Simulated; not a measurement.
# C2Se4, PBE: a self-consistent calculation at fixed positions

Program: an electronic-structure code (development build), plane waves with its own PAW datasets. The cell is a known structure type with other elements put in, then strained and with its atoms displaced. It was generated, and needn't be a real material.

## Input

Lengths are in Å, energies in eV and positions fractional. Keys for the starting density, mixing and convergence are left out.

```yaml
crystal:
  lattice:
    - [3.10955, 2.765427, -0.29357]
    - [3.221641, -2.891911, -0.123964]
    - [0.578023, 0.264948, -8.546278]
  atoms:
    - { symbol: C, position: [0.995914, 0.994265, 0.017902] }
    - { symbol: C, position: [0.479558, 0.502545, 0.512565] }
    - { symbol: Se, position: [0.22124, 0.751415, 0.878451] }
    - { symbol: Se, position: [0.247626, 0.728931, 0.38396] }
    - { symbol: Se, position: [0.783693, 0.208996, 0.143146] }
    - { symbol: Se, position: [0.704138, 0.318981, 0.621249] }
kpoints:
  mp_grid: { grid: [5, 4, 2], shift: [0.0, 0.5, 0.5] }
magnetization:
  spin_polarized: false
scf:
  occupations: { method: fermi_dirac }
  lower_state_search: "off"
hamiltonian:
  pseudopotentials: { kind: paw }
  xc: pbe
basis:
  ecutwfc: 420
```

## Result

- Free energy: -22372.6729 eV per cell, -3728.7788 eV per atom (its zero depends on the PAW datasets)
- Energy extrapolated to zero smearing: -22372.6728 eV per cell
- Valence electrons: 72
- k-points at the start of the run: 20
- Spin: not polarised

Electrons near each atom are the smooth valence density's integral over a sphere (radii in Å: C 1.06, Se 1.40). The spheres may overlap, only waves up to 11 Å⁻¹ are summed, and the values aren't ionic charges.

| Atom | Electrons |
|---|---|
| C 1 | 4.31 |
| C 2 | 4.40 |
| Se 3 | 15.27 |
| Se 4 | 15.24 |
| Se 5 | 15.59 |
| Se 6 | 15.66 |

Long-wave Fourier components of the smooth valence density, as its integral over the cell times exp(-iG·r), in electrons:

| h k l | d, Å | Re | Im |
|---|---|---|---|
| 0 0 1 | 8.477 | -1.88 | -1.14 |
| 0 1 0 | 4.299 | -3.72 | 1.80 |
| 0 0 2 | 4.238 | 5.71 | -0.77 |
| 1 0 0 | 4.106 | 1.54 | -1.00 |
| 1 0 1 | 3.909 | 12.9 | -3.76 |
| 0 1 1 | 3.902 | 10.7 | -4.89 |
| 0 1 -1 | 3.770 | 14.5 | 5.83 |
| 1 0 -1 | 3.514 | 9.21 | 3.22 |
| 1 0 2 | 3.172 | 42.9 | -1.02 |
| 1 1 0 | 3.142 | 48.8 | 2.85 |
| 0 1 2 | 3.085 | -43.3 | 4.12 |
| 1 1 1 | 3.085 | -0.07 | 0.59 |
| 0 1 -2 | 2.956 | 40.1 | 3.26 |
| 0 0 3 | 2.825 | -3.53 | 2.52 |

This state isn't known to be the ground state.
